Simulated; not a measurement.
# Cs4S8Si2, LDA: a self-consistent calculation at fixed positions

Program: an electronic-structure code (development build), plane waves with its own PAW datasets. The cell is a slab in vacuum. It was generated, and needn't be a real material.

## Input

Lengths are in Å, energies in eV and positions fractional. Keys for the starting density, mixing and convergence are left out.

```yaml
crystal:
  lattice:
    - [9.148908, 0.0, 0.0]
    - [0.332962, 8.303485, 0.0]
    - [0.0, 0.0, 17.910601]
  atoms:
    - { symbol: Cs, position: [0.268922, 0.510013, 0.139] }
    - { symbol: Cs, position: [0.15372, 0.94768, 0.307011] }
    - { symbol: Cs, position: [0.300334, 0.035672, 0.011299] }
    - { symbol: Cs, position: [0.814084, 0.853358, 0.098981] }
    - { symbol: S, position: [0.98764, 0.579363, 0.250875] }
    - { symbol: S, position: [0.458422, 0.866656, 0.196927] }
    - { symbol: S, position: [0.028201, 0.21836, 0.121177] }
    - { symbol: S, position: [0.427119, 0.253233, 0.29577] }
    - { symbol: S, position: [0.863889, 0.242493, 0.308824] }
    - { symbol: S, position: [0.766711, 0.017724, 0.278271] }
    - { symbol: S, position: [0.598807, 0.206853, 0.128503] }
    - { symbol: S, position: [0.690476, 0.441791, 0.159791] }
    - { symbol: Si, position: [0.922979, 0.357493, 0.216235] }
    - { symbol: Si, position: [0.543836, 0.096305, 0.232306] }
kpoints:
  mp_grid: { grid: [2, 2, 1], shift: [0.5, 0.5, 0.0] }
magnetization:
  spin_polarized: false
scf:
  occupations: { method: fermi_dirac }
  lower_state_search: "off"
hamiltonian:
  pseudopotentials: { kind: paw }
  xc: lda
basis:
  ecutwfc: 420
```

## Result

- Free energy: -30202.5535 eV per cell, -2157.3252 eV per atom (its zero depends on the PAW datasets)
- Energy extrapolated to zero smearing: -30202.5526 eV per cell
- Valence electrons: 92
- k-points at the start of the run: 2
- Spin: not polarised

Electrons near each atom are the smooth valence density's integral over a sphere (radii in Å: Cs 1.40, S 1.32, Si 1.40). The spheres may overlap, only waves up to 11 Å⁻¹ are summed, and the values aren't ionic charges.

| Atom | Electrons |
|---|---|
| Cs 1 | 6.67 |
| Cs 2 | 6.67 |
| Cs 3 | 6.66 |
| Cs 4 | 6.66 |
| S 5 | 5.36 |
| S 6 | 5.26 |
| S 7 | 5.25 |
| S 8 | 5.39 |
| S 9 | 5.48 |
| S 10 | 5.32 |
| S 11 | 5.38 |
| S 12 | 5.19 |
| Si 13 | 3.99 |
| Si 14 | 4.06 |

Long-wave Fourier components of the smooth valence density, as its integral over the cell times exp(-iG·r), in electrons:

| h k l | d, Å | Re | Im |
|---|---|---|---|
| 0 0 1 | 17.911 | 27.7 | -70.1 |
| 1 0 0 | 9.142 | 2.07 | 2.05 |
| 0 0 2 | 8.955 | -29.9 | -24.2 |
| 0 1 0 | 8.303 | 13.7 | -14.9 |
| 1 0 1 | 8.142 | 2.55 | -4.43 |
| 1 0 -1 | 8.142 | -9.53 | 1.29 |
| 0 1 1 | 7.533 | -9.04 | -8.02 |
| 0 1 -1 | 7.533 | 14.5 | 4.28 |
| 1 0 2 | 6.397 | 2.43 | -3.46 |
| 1 0 -2 | 6.397 | -7.59 | -12.0 |
| 1 1 0 | 6.273 | -1.72 | 1.78 |
| 0 1 2 | 6.089 | 2.08 | 13.0 |
| 0 1 -2 | 6.089 | 2.65 | -1.85 |
| 1 -1 0 | 6.027 | -8.82 | -3.90 |

This state isn't known to be the ground state.
